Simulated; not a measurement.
# Sb2Ag2In2, PBE: a self-consistent calculation at fixed positions

Program: an electronic-structure code (development build), plane waves with its own PAW datasets. The cell is a known structure type with other elements put in, then strained and with its atoms displaced. It was generated, and needn't be a real material.

## Input

Lengths are in Å, energies in eV and positions fractional. Keys for the starting density, mixing and convergence are left out.

```yaml
crystal:
  lattice:
    - [4.498177, 0.028081, 0.03623]
    - [-2.22477, 3.913096, -0.041582]
    - [0.066324, -0.049606, 8.104442]
  atoms:
    - { symbol: Sb, position: [0.92636, 0.998446, 0.988155] }
    - { symbol: Sb, position: [0.965267, 0.026644, 0.502937] }
    - { symbol: Ag, position: [0.330507, 0.677441, 0.772837] }
    - { symbol: Ag, position: [0.675856, 0.310208, 0.296675] }
    - { symbol: In, position: [0.352345, 0.746761, 0.241004] }
    - { symbol: In, position: [0.740728, 0.28558, 0.771104] }
kpoints:
  mp_grid: { grid: [5, 5, 3], shift: [0.5, 0.5, 0.0] }
magnetization:
  spin_polarized: false
scf:
  occupations: { method: fermi_dirac }
  lower_state_search: "off"
hamiltonian:
  pseudopotentials: { kind: paw }
  xc: pbe
basis:
  ecutwfc: 420
```

## Result

- Free energy: -39342.0688 eV per cell, -6557.0115 eV per atom (its zero depends on the PAW datasets)
- Energy extrapolated to zero smearing: -39342.0297 eV per cell
- Valence electrons: 94
- k-points at the start of the run: 38
- Spin: not polarised

Electrons near each atom are the smooth valence density's integral over a sphere (radii in Å: Sb 1.40, Ag 1.40, In 1.40). The spheres may overlap, only waves up to 11 Å⁻¹ are summed, and the values aren't ionic charges.

| Atom | Electrons |
|---|---|
| Sb 1 | 13.10 |
| Sb 2 | 13.01 |
| Ag 3 | 18.29 |
| Ag 4 | 18.29 |
| In 5 | 11.67 |
| In 6 | 11.84 |

Long-wave Fourier components of the smooth valence density, as its integral over the cell times exp(-iG·r), in electrons:

| h k l | d, Å | Re | Im |
|---|---|---|---|
| 0 0 1 | 8.103 | -0.41 | 1.76 |
| 0 0 2 | 4.052 | -23.5 | 15.1 |
| 0 1 0 | 3.927 | 7.11 | -1.93 |
| 1 0 0 | 3.924 | 0.20 | 9.16 |
| 1 -1 0 | 3.882 | -14.7 | 12.8 |
| 0 1 -1 | 3.551 | 8.54 | 8.69 |
| 1 0 1 | 3.543 | 8.08 | 2.50 |
| 1 -1 1 | 3.529 | -14.3 | 5.64 |
| 1 0 -1 | 3.521 | -8.73 | -7.12 |
| 0 1 1 | 3.517 | -7.59 | 4.73 |
| 1 -1 -1 | 3.474 | 13.8 | 4.82 |
| 0 1 -2 | 2.837 | 21.3 | 0.68 |
| 1 -1 2 | 2.832 | 43.6 | -4.43 |
| 1 0 2 | 2.830 | 24.4 | 2.02 |

This state isn't known to be the ground state.
